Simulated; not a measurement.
# NaWO3As2Mn2Au2, a composed functional: a self-consistent calculation at fixed positions

Program: an electronic-structure code (development build), plane waves with its own PAW datasets. The cell is a stack of two films. It was generated, and needn't be a real material.

## Input

Lengths are in Å, energies in eV and positions fractional. Keys for the starting density, mixing and convergence are left out.

```yaml
crystal:
  lattice:
    - [3.723826, 0.046527, 0.001288]
    - [0.046527, 3.785073, 0.050465]
    - [0.003912, 0.153277, 11.469223]
  atoms:
    - { symbol: Na, position: [0.339783, 0.408347, 0.082478] }
    - { symbol: W, position: [0.834373, 0.933916, 0.232797] }
    - { symbol: O, position: [0.305511, 0.889542, 0.249876] }
    - { symbol: O, position: [0.854115, 0.444713, 0.238591] }
    - { symbol: O, position: [0.817222, 0.950722, 0.079257] }
    - { symbol: As, position: [0.461158, 0.253524, 0.784761] }
    - { symbol: As, position: [0.951065, 0.755668, 0.574814] }
    - { symbol: Mn, position: [0.524335, 0.750125, 0.674793] }
    - { symbol: Mn, position: [0.973594, 0.28802, 0.674263] }
    - { symbol: Au, position: [0.453639, 0.264763, 0.47298] }
    - { symbol: Au, position: [0.946376, 0.737835, 0.895629] }
kpoints:
  mp_grid: { grid: [5, 5, 2], shift: [0.5, 0.0, 0.0] }
magnetization:
  spin_polarized: false
scf:
  occupations: { method: fermi_dirac, width: 0.136 }
  lower_state_search: "off"
hamiltonian:
  pseudopotentials: { kind: paw }
  xc: { exchange: rpbe, correlation: lda }
basis:
  ecutwfc: 420
```

## Result

- Free energy: -57881.9113 eV per cell, -5261.9919 eV per atom (its zero depends on the PAW datasets)
- Energy extrapolated to zero smearing: -57881.6175 eV per cell
- Valence electrons: 139
- k-points at the start of the run: 26
- Spin: not polarised

Electrons near each atom are the smooth valence density's integral over a sphere (radii in Å: Na 1.40, W 1.40, O 0.95, As 1.40, Mn 1.40, Au 1.40). The spheres may overlap, only waves up to 11 Å⁻¹ are summed, and the values aren't ionic charges.

| Atom | Electrons |
|---|---|
| Na 1 | 8.31 |
| W 2 | 13.92 |
| O 3 | 5.94 |
| O 4 | 5.91 |
| O 5 | 5.82 |
| As 6 | 14.68 |
| As 7 | 15.20 |
| Mn 8 | 15.68 |
| Mn 9 | 15.55 |
| Au 10 | 17.77 |
| Au 11 | 17.77 |

Long-wave Fourier components of the smooth valence density, as its integral over the cell times exp(-iG·r), in electrons:

| h k l | d, Å | Re | Im |
|---|---|---|---|
| 0 0 1 | 11.466 | -12.1 | 22.7 |
| 0 0 2 | 5.733 | -15.1 | -20.3 |
| 0 0 3 | 3.822 | -6.45 | 11.1 |
| 0 1 0 | 3.783 | 0.90 | 2.98 |
| 1 0 0 | 3.723 | 3.56 | 10.4 |
| 0 1 1 | 3.622 | -0.52 | 0.45 |
| 0 1 -1 | 3.564 | 1.94 | 18.5 |
| 1 0 1 | 3.541 | 10.1 | 1.24 |
| 1 0 -1 | 3.541 | 9.80 | 2.37 |
| 0 1 2 | 3.197 | -2.19 | 2.08 |
| 1 0 2 | 3.123 | 5.45 | -11.1 |
| 1 0 -2 | 3.122 | -3.12 | -1.61 |
| 0 1 -2 | 3.120 | -9.55 | 0.73 |
| 0 0 4 | 2.866 | 5.55 | 9.87 |

This state isn't known to be the ground state.
